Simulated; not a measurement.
# Y2Os4, r2SCAN with spin-orbit coupling: a self-consistent calculation at fixed positions

Program: an electronic-structure code (development build), plane waves with its own PAW datasets. The cell is a known structure type with other elements put in, at an estimated volume. It was generated, and needn't be a real material.

## Input

Lengths are in Å, energies in eV and positions fractional. Keys for the starting density, mixing and convergence are left out.

```yaml
crystal:
  lattice:
    - [0.0, 3.822421, 3.822421]
    - [3.822421, 0.0, 3.822421]
    - [3.822421, 3.822421, 0.0]
  atoms:
    - { symbol: "Y", position: [0.0, 0.0, 0.0] }
    - { symbol: "Y", position: [0.25, 0.25, 0.25] }
    - { symbol: Os, position: [0.625, 0.625, 0.625] }
    - { symbol: Os, position: [0.125, 0.625, 0.625] }
    - { symbol: Os, position: [0.625, 0.625, 0.125] }
    - { symbol: Os, position: [0.625, 0.125, 0.625] }
kpoints:
  mp_grid: { grid: [4, 4, 4], shift: [0.0, 0.0, 0.0] }
magnetization:
  noncollinear: true
  spin_orbit: true
scf:
  occupations: { method: cold, width: 0.0356 }
hamiltonian:
  pseudopotentials: { kind: paw_fr }
  xc: r2scan
basis:
  ecutwfc: 500
```

## Result

- Free energy: -53203.7814 eV per cell, -8867.2969 eV per atom (its zero depends on the PAW datasets)
- Energy extrapolated to zero smearing: -53203.7798 eV per cell
- Valence electrons: 86
- k-points at the start of the run: 8
- Spin: spinor wavefunctions, with every site's spin moment under 0.01 μB

Electrons near each atom are the smooth valence density's integral over a sphere (radii in Å: Y 1.40, Os 1.40). The spheres may overlap, only waves up to 11 Å⁻¹ are summed, and the values aren't ionic charges.

| Atom | Electrons |
|---|---|
| Y 1 | 8.94 |
| Y 2 | 8.94 |
| Os 3 | 14.91 |
| Os 4 | 14.91 |
| Os 5 | 14.91 |
| Os 6 | 14.91 |

Long-wave Fourier components of the smooth valence density, as the integral over the cell of the density times exp(-iG·r), in electrons:

| h k l | d, Å | Re | Im |
|---|---|---|---|
| 0 1 0 | 4.414 | -9.72 | 9.72 |
| 1 0 0 | 4.414 | -9.72 | 9.72 |
| 0 0 1 | 4.414 | -9.72 | 9.72 |
| 1 1 1 | 4.414 | -9.72 | -9.72 |
| 1 -1 0 | 2.703 | 9.03 | 0.00 |
| 0 1 -1 | 2.703 | 9.03 | 0.00 |
| 1 0 -1 | 2.703 | 9.03 | 0.00 |
| 1 2 1 | 2.703 | 9.03 | 0.00 |
| 2 1 1 | 2.703 | 9.03 | 0.00 |
| 1 1 2 | 2.703 | 9.03 | 0.00 |
| 0 2 1 | 2.305 | 12.8 | 12.8 |
| 1 1 -1 | 2.305 | 12.8 | -12.8 |
| 1 2 0 | 2.305 | 12.8 | 12.8 |
| 1 -1 1 | 2.305 | 12.8 | -12.8 |

This state isn't known to be the ground state.
